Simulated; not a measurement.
# Si8Nd4Co8, PBE: a self-consistent calculation at fixed positions

Program: an electronic-structure code (development build), plane waves with its own PAW datasets. The cell is a slab in vacuum. It was generated, and needn't be a real material.

## Input

Lengths are in Å, energies in eV and positions fractional. Keys for the starting density, mixing and convergence are left out.

```yaml
crystal:
  lattice:
    - [3.983105, 0.0, 0.0]
    - [1.995136, -5.37274, 0.0]
    - [0.0, 0.0, 26.055931]
  atoms:
    - { symbol: Si, position: [0.239842, 0.549672, 0.123621] }
    - { symbol: Si, position: [0.18745, 0.712987, 0.261416] }
    - { symbol: Si, position: [0.906211, 0.048005, 0.411343] }
    - { symbol: Si, position: [0.810558, 0.325318, 0.548221] }
    - { symbol: Si, position: [0.632014, 0.779072, 0.008278] }
    - { symbol: Si, position: [0.471447, 0.057559, 0.162545] }
    - { symbol: Si, position: [0.272896, 0.340495, 0.310927] }
    - { symbol: Si, position: [0.168551, 0.640275, 0.441813] }
    - { symbol: Nd, position: [0.977626, 0.128763, 0.05777] }
    - { symbol: Nd, position: [0.861701, 0.414269, 0.224566] }
    - { symbol: Nd, position: [0.636435, 0.632222, 0.352321] }
    - { symbol: Nd, position: [0.583061, 0.90596, 0.493593] }
    - { symbol: Co, position: [0.640204, 0.682735, 0.101777] }
    - { symbol: Co, position: [0.588467, 0.977345, 0.233065] }
    - { symbol: Co, position: [0.320957, 0.314449, 0.398116] }
    - { symbol: Co, position: [0.265188, 0.529669, 0.530144] }
    - { symbol: Co, position: [0.272057, 0.569788, 0.038987] }
    - { symbol: Co, position: [0.032459, 0.838927, 0.179153] }
    - { symbol: Co, position: [0.933366, 0.132497, 0.329697] }
    - { symbol: Co, position: [0.759191, 0.4026, 0.469103] }
kpoints:
  mp_grid: { grid: [5, 4, 1], shift: [0.0, 0.5, 0.0] }
magnetization:
  spin_polarized: false
scf:
  occupations: { method: fermi_dirac }
  lower_state_search: "off"
hamiltonian:
  pseudopotentials: { kind: paw }
  xc: pbe
basis:
  ecutwfc: 420
```

## Result

- Free energy: -75416.1402 eV per cell, -3770.8070 eV per atom (its zero depends on the PAW datasets)
- Energy extrapolated to zero smearing: -75414.8669 eV per cell
- Valence electrons: 224
- k-points at the start of the run: 10
- Spin: not polarised

Electrons near each atom are the smooth valence density's integral over a sphere (radii in Å: Si 1.40, Nd 1.40, Co 1.39). The spheres may overlap, only waves up to 11 Å⁻¹ are summed, and the values aren't ionic charges.

| Atom | Electrons |
|---|---|
| Si 1 | 4.05 |
| Si 2 | 3.67 |
| Si 3 | 3.78 |
| Si 4 | 3.61 |
| Si 5 | 3.22 |
| Si 6 | 4.14 |
| Si 7 | 3.93 |
| Si 8 | 4.07 |
| Nd 9 | 11.47 |
| Nd 10 | 11.70 |
| Nd 11 | 11.69 |
| Nd 12 | 11.65 |
| Co 13 | 16.98 |
| Co 14 | 17.15 |
| Co 15 | 17.10 |
| Co 16 | 16.78 |
| Co 17 | 16.76 |
| Co 18 | 17.28 |
| Co 19 | 16.90 |
| Co 20 | 17.03 |

Long-wave Fourier components of the smooth valence density, as its integral over the cell times exp(-iG·r), in electrons:

| h k l | d, Å | Re | Im |
|---|---|---|---|
| 0 0 1 | 26.056 | -26.6 | -118 |
| 0 0 2 | 13.028 | 29.4 | -9.88 |
| 0 0 3 | 8.685 | -22.5 | -29.6 |
| 0 0 4 | 6.514 | 22.7 | -13.7 |
| 0 1 0 | 5.373 | -22.6 | 6.81 |
| 0 1 1 | 5.262 | 18.7 | 23.0 |
| 0 1 -1 | 5.262 | 12.5 | 40.6 |
| 0 0 5 | 5.211 | -5.07 | -12.6 |
| 0 1 2 | 4.967 | -3.17 | 0.18 |
| 0 1 -2 | 4.967 | -80.9 | 0.73 |
| 0 1 3 | 4.569 | 0.27 | 0.44 |
| 0 1 -3 | 4.569 | 5.79 | -43.5 |
| 0 0 6 | 4.343 | 11.8 | -43.2 |
| 0 1 4 | 4.145 | -2.10 | 16.5 |

This state isn't known to be the ground state.
